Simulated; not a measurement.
# Pd4Sn4Ge, PBE: a self-consistent calculation at fixed positions

Program: an electronic-structure code (development build), plane waves with its own PAW datasets. The cell is a crystal's, with a point defect. It was generated, and needn't be a real material.

## Input

Lengths are in Å, energies in eV and positions fractional. Keys for the starting density, mixing and convergence are left out.

```yaml
crystal:
  lattice:
    - [2.256261, 3.912513, -5.634539]
    - [-2.343112, 3.94202, -0.013963]
    - [2.278186, 3.883898, 5.623744]
  atoms:
    - { symbol: Pd, position: [0.007783, 0.995719, 0.992797] }
    - { symbol: Pd, position: [0.499723, 0.995686, 0.497587] }
    - { symbol: Pd, position: [0.260164, 0.97857, 0.750639] }
    - { symbol: Pd, position: [0.757417, 0.98286, 0.255868] }
    - { symbol: Sn, position: [0.035036, 0.331314, 0.295082] }
    - { symbol: Sn, position: [0.546205, 0.330208, 0.781748] }
    - { symbol: Sn, position: [0.446018, 0.685273, 0.207608] }
    - { symbol: Sn, position: [0.970971, 0.654563, 0.718089] }
    - { symbol: Ge, position: [0.65191, 0.730675, 0.866425] }
kpoints:
  mp_grid: { grid: [3, 5, 3], shift: [0.0, 0.0, 0.5] }
magnetization:
  spin_polarized: false
scf:
  occupations: { method: fermi_dirac }
  lower_state_search: "off"
hamiltonian:
  pseudopotentials: { kind: paw }
  xc: pbe
basis:
  ecutwfc: 420
```

## Result

- Free energy: -56283.7713 eV per cell, -6253.7524 eV per atom (its zero depends on the PAW datasets)
- Energy extrapolated to zero smearing: -56283.7000 eV per cell
- Valence electrons: 142
- k-points at the start of the run: 23
- Spin: not polarised

Electrons near each atom are the smooth valence density's integral over a sphere (radii in Å: Pd 1.40, Sn 1.40, Ge 1.40). The spheres may overlap, only waves up to 11 Å⁻¹ are summed, and the values aren't ionic charges.

| Atom | Electrons |
|---|---|
| Pd 1 | 17.21 |
| Pd 2 | 17.32 |
| Pd 3 | 17.29 |
| Pd 4 | 17.14 |
| Sn 5 | 12.05 |
| Sn 6 | 12.39 |
| Sn 7 | 12.07 |
| Sn 8 | 12.13 |
| Ge 9 | 13.36 |

Long-wave Fourier components of the smooth valence density, as its integral over the cell times exp(-iG·r), in electrons:

| h k l | d, Å | Re | Im |
|---|---|---|---|
| 0 0 1 | 6.459 | 7.70 | 10.3 |
| 1 0 0 | 6.454 | -6.89 | 8.53 |
| 1 0 -1 | 5.629 | 3.62 | 11.3 |
| 1 1 0 | 4.255 | -8.03 | -9.04 |
| 0 1 1 | 4.237 | -8.63 | 6.51 |
| 0 1 0 | 4.007 | 35.1 | 15.1 |
| 1 0 1 | 3.941 | 25.7 | -0.77 |
| 1 1 1 | 3.920 | 34.1 | -8.74 |
| 1 0 -2 | 3.389 | 10.5 | 1.71 |
| 2 0 -1 | 3.387 | -12.8 | -5.83 |
| 1 1 -1 | 3.273 | 20.0 | -1.62 |
| 1 -1 -1 | 3.256 | -20.7 | -1.88 |
| 0 0 2 | 3.229 | -31.6 | 12.7 |
| 2 0 0 | 3.227 | 26.4 | -7.86 |

This state isn't known to be the ground state.
